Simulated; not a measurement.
# Cu2CaS2, PBE: a self-consistent calculation at fixed positions

Program: an electronic-structure code (development build), plane waves with its own PAW datasets. The cell is strained, with displaced atoms. It was generated, and needn't be a real material.

## Input

Lengths are in Å, energies in eV and positions fractional. Keys for the starting density, mixing and convergence are left out.

```yaml
crystal:
  lattice:
    - [1.996357, 3.462349, 0.039161]
    - [-2.012092, 3.471433, 0.029749]
    - [0.015582, 0.065868, 6.541691]
  atoms:
    - { symbol: Cu, position: [0.325996, 0.359278, 0.369383] }
    - { symbol: Cu, position: [0.693223, 0.663786, 0.617003] }
    - { symbol: Ca, position: [0.00631, 0.998087, 0.003913] }
    - { symbol: S, position: [0.282545, 0.387924, 0.71899] }
    - { symbol: S, position: [0.760656, 0.593076, 0.236206] }
kpoints:
  mp_grid: { grid: [5, 5, 3], shift: [0.0, 0.5, 0.0] }
magnetization:
  spin_polarized: false
scf:
  occupations: { method: fermi_dirac, width: 0.0652 }
  lower_state_search: "off"
hamiltonian:
  pseudopotentials: { kind: paw }
  xc: pbe
basis:
  ecutwfc: 420
```

## Result

- Free energy: -16875.4928 eV per cell, -3375.0986 eV per atom (its zero depends on the PAW datasets)
- Energy extrapolated to zero smearing: -16875.4928 eV per cell
- Valence electrons: 60
- k-points at the start of the run: 38
- Spin: not polarised

Electrons near each atom are the smooth valence density's integral over a sphere (radii in Å: Cu 1.40, Ca 1.40, S 1.32). The spheres may overlap, only waves up to 11 Å⁻¹ are summed, and the values aren't ionic charges.

| Atom | Electrons |
|---|---|
| Cu 1 | 18.66 |
| Cu 2 | 18.59 |
| Ca 3 | 8.49 |
| S 4 | 5.52 |
| S 5 | 5.53 |

Long-wave Fourier components of the smooth valence density, as its integral over the cell times exp(-iG·r), in electrons:

| h k l | d, Å | Re | Im |
|---|---|---|---|
| 0 0 1 | 6.541 | -17.4 | -1.36 |
| 0 1 0 | 3.477 | -16.8 | 1.06 |
| 1 1 0 | 3.466 | -13.1 | 2.18 |
| 1 0 0 | 3.463 | -6.58 | 0.60 |
| 0 0 2 | 3.270 | 0.62 | -1.97 |
| 1 1 1 | 3.088 | 29.7 | -3.17 |
| 1 0 1 | 3.079 | 0.83 | -0.15 |
| 0 1 1 | 3.078 | 4.32 | 0.78 |
| 0 1 -1 | 3.063 | 31.4 | -2.87 |
| 1 0 -1 | 3.043 | 27.6 | -1.38 |
| 1 1 -1 | 3.038 | 3.38 | 0.18 |
| 1 1 2 | 2.403 | -15.9 | 1.14 |
| 1 0 2 | 2.395 | 28.1 | 0.14 |
| 0 1 2 | 2.389 | 27.6 | 0.89 |

This state isn't known to be the ground state.
